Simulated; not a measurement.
# Ni2Si6P8, PBE: a self-consistent calculation at fixed positions

Program: an electronic-structure code (development build), plane waves with its own PAW datasets. The cell is a slab in vacuum. It was generated, and needn't be a real material.

## Input

Lengths are in Å, energies in eV and positions fractional. Keys for the starting density, mixing and convergence are left out.

```yaml
crystal:
  lattice:
    - [5.093887, 0.0, 0.0]
    - [2.425881, -9.409312, 0.0]
    - [0.0, 0.0, 16.020059]
  atoms:
    - { symbol: Ni, position: [0.204588, 0.574585, 0.173377] }
    - { symbol: Ni, position: [0.455351, 0.119284, 0.340254] }
    - { symbol: Si, position: [0.594276, 0.787516, 0.068528] }
    - { symbol: Si, position: [0.847367, 0.34133, 0.276758] }
    - { symbol: P, position: [0.287305, 0.011924, 0.088495] }
    - { symbol: P, position: [0.484845, 0.527514, 0.280815] }
    - { symbol: P, position: [0.001931, 0.39297, 0.134337] }
    - { symbol: P, position: [0.304159, 0.934044, 0.333689] }
    - { symbol: P, position: [0.612341, 0.241877, 0.003531] }
    - { symbol: P, position: [0.882987, 0.754688, 0.188894] }
    - { symbol: P, position: [0.462663, 0.599981, 0.060495] }
    - { symbol: P, position: [0.651667, 0.146929, 0.23499] }
    - { symbol: Si, position: [0.736972, 0.398698, 0.028852] }
    - { symbol: Si, position: [0.053898, 0.954459, 0.209493] }
    - { symbol: Si, position: [0.385259, 0.182965, 0.12543] }
    - { symbol: Si, position: [0.650908, 0.720586, 0.300371] }
kpoints:
  mp_grid: { grid: [4, 2, 1], shift: [0.0, 0.0, 0.0] }
magnetization:
  spin_polarized: false
scf:
  occupations: { method: fermi_dirac }
  lower_state_search: "off"
hamiltonian:
  pseudopotentials: { kind: paw }
  xc: pbe
basis:
  ecutwfc: 420
```

## Result

- Free energy: -21532.4485 eV per cell, -1345.7780 eV per atom (its zero depends on the PAW datasets)
- Energy extrapolated to zero smearing: -21532.2898 eV per cell
- Valence electrons: 100
- k-points at the start of the run: 6
- Spin: not polarised

Electrons near each atom are the smooth valence density's integral over a sphere (radii in Å: Ni 1.38, Si 1.40, P 1.39). The spheres may overlap, only waves up to 11 Å⁻¹ are summed, and the values aren't ionic charges.

| Atom | Electrons |
|---|---|
| Ni 1 | 18.00 |
| Ni 2 | 17.74 |
| Si 3 | 3.39 |
| Si 4 | 3.17 |
| P 5 | 4.83 |
| P 6 | 4.66 |
| P 7 | 4.62 |
| P 8 | 4.56 |
| P 9 | 4.81 |
| P 10 | 4.93 |
| P 11 | 4.80 |
| P 12 | 5.01 |
| Si 13 | 4.19 |
| Si 14 | 3.33 |
| Si 15 | 3.90 |
| Si 16 | 3.33 |

Long-wave Fourier components of the smooth valence density, as its integral over the cell times exp(-iG·r), in electrons:

| h k l | d, Å | Re | Im |
|---|---|---|---|
| 0 0 1 | 16.020 | 23.3 | -72.9 |
| 0 1 0 | 9.409 | -2.53 | -5.87 |
| 0 1 1 | 8.113 | -17.4 | 5.67 |
| 0 1 -1 | 8.113 | -14.6 | 3.41 |
| 0 0 2 | 8.010 | -25.1 | -13.8 |
| 0 1 2 | 6.099 | 14.5 | 19.9 |
| 0 1 -2 | 6.099 | -13.6 | -26.3 |
| 0 0 3 | 5.340 | 5.88 | -1.22 |
| 1 0 0 | 4.933 | -19.9 | -15.0 |
| 1 1 0 | 4.901 | -7.93 | 14.7 |
| 1 0 1 | 4.714 | -8.97 | 9.84 |
| 1 0 -1 | 4.714 | 20.3 | -13.8 |
| 0 2 0 | 4.705 | 9.46 | -27.1 |
| 1 1 1 | 4.686 | 23.7 | 10.9 |

This state isn't known to be the ground state.
